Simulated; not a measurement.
# Li2SnCu, PBE: a self-consistent calculation at fixed positions

Program: an electronic-structure code (development build), plane waves with its own PAW datasets. The cell is disordered. It was generated, and needn't be a real material.

## Input

Lengths are in Å, energies in eV and positions fractional. Keys for the starting density, mixing and convergence are left out.

```yaml
crystal:
  lattice:
    - [4.499422, -0.196182, 0.289343]
    - [0.060414, 4.510857, 0.641857]
    - [0.236843, 0.753308, 3.558426]
  atoms:
    - { symbol: Li, position: [0.55815, 0.406087, 0.93668] }
    - { symbol: Sn, position: [0.993131, 0.936105, 0.02879] }
    - { symbol: Cu, position: [0.535384, 0.989529, 0.614127] }
    - { symbol: Li, position: [0.038915, 0.356302, 0.344358] }
kpoints:
  mp_grid: { grid: [4, 4, 5], shift: [0.5, 0.0, 0.0] }
magnetization:
  spin_polarized: false
scf:
  occupations: { method: fermi_dirac, width: 0.0696 }
  lower_state_search: "off"
hamiltonian:
  pseudopotentials: { kind: paw }
  xc: pbe
basis:
  ecutwfc: 420
```

## Result

- Free energy: -13058.5685 eV per cell, -3264.6421 eV per atom (its zero depends on the PAW datasets)
- Energy extrapolated to zero smearing: -13058.5513 eV per cell
- Valence electrons: 39
- k-points at the start of the run: 40
- Spin: not polarised

Electrons near each atom are the smooth valence density's integral over a sphere (radii in Å: Li 1.40, Sn 1.40, Cu 1.40). The spheres may overlap, only waves up to 11 Å⁻¹ are summed, and the values aren't ionic charges.

| Atom | Electrons |
|---|---|
| Li 1 | 2.77 |
| Sn 2 | 12.33 |
| Cu 3 | 18.41 |
| Li 4 | 3.01 |

Long-wave Fourier components of the smooth valence density, as the integral over the cell of the density times exp(-iG·r), in electrons:

| h k l | d, Å | Re | Im |
|---|---|---|---|
| 1 0 0 | 4.471 | -5.47 | 4.41 |
| 0 1 0 | 4.271 | 22.8 | 2.13 |
| 0 0 1 | 3.393 | -1.96 | 7.55 |
| 0 1 1 | 3.268 | -5.09 | 11.3 |
| 1 -1 0 | 3.195 | -6.08 | 1.43 |
| 1 1 0 | 2.992 | -6.72 | 5.04 |
| 1 0 1 | 2.896 | 13.1 | -13.9 |
| 1 1 1 | 2.743 | 17.4 | -5.99 |
| 1 -1 -1 | 2.545 | 18.4 | 1.24 |
| 1 0 -1 | 2.544 | 16.7 | 10.6 |
| 0 1 -1 | 2.296 | -3.78 | -5.88 |
| 2 0 0 | 2.236 | 19.6 | -6.59 |
| 0 2 1 | 2.182 | -4.00 | 11.1 |
| 1 -1 1 | 2.156 | 14.1 | -14.2 |

This state isn't known to be the ground state.
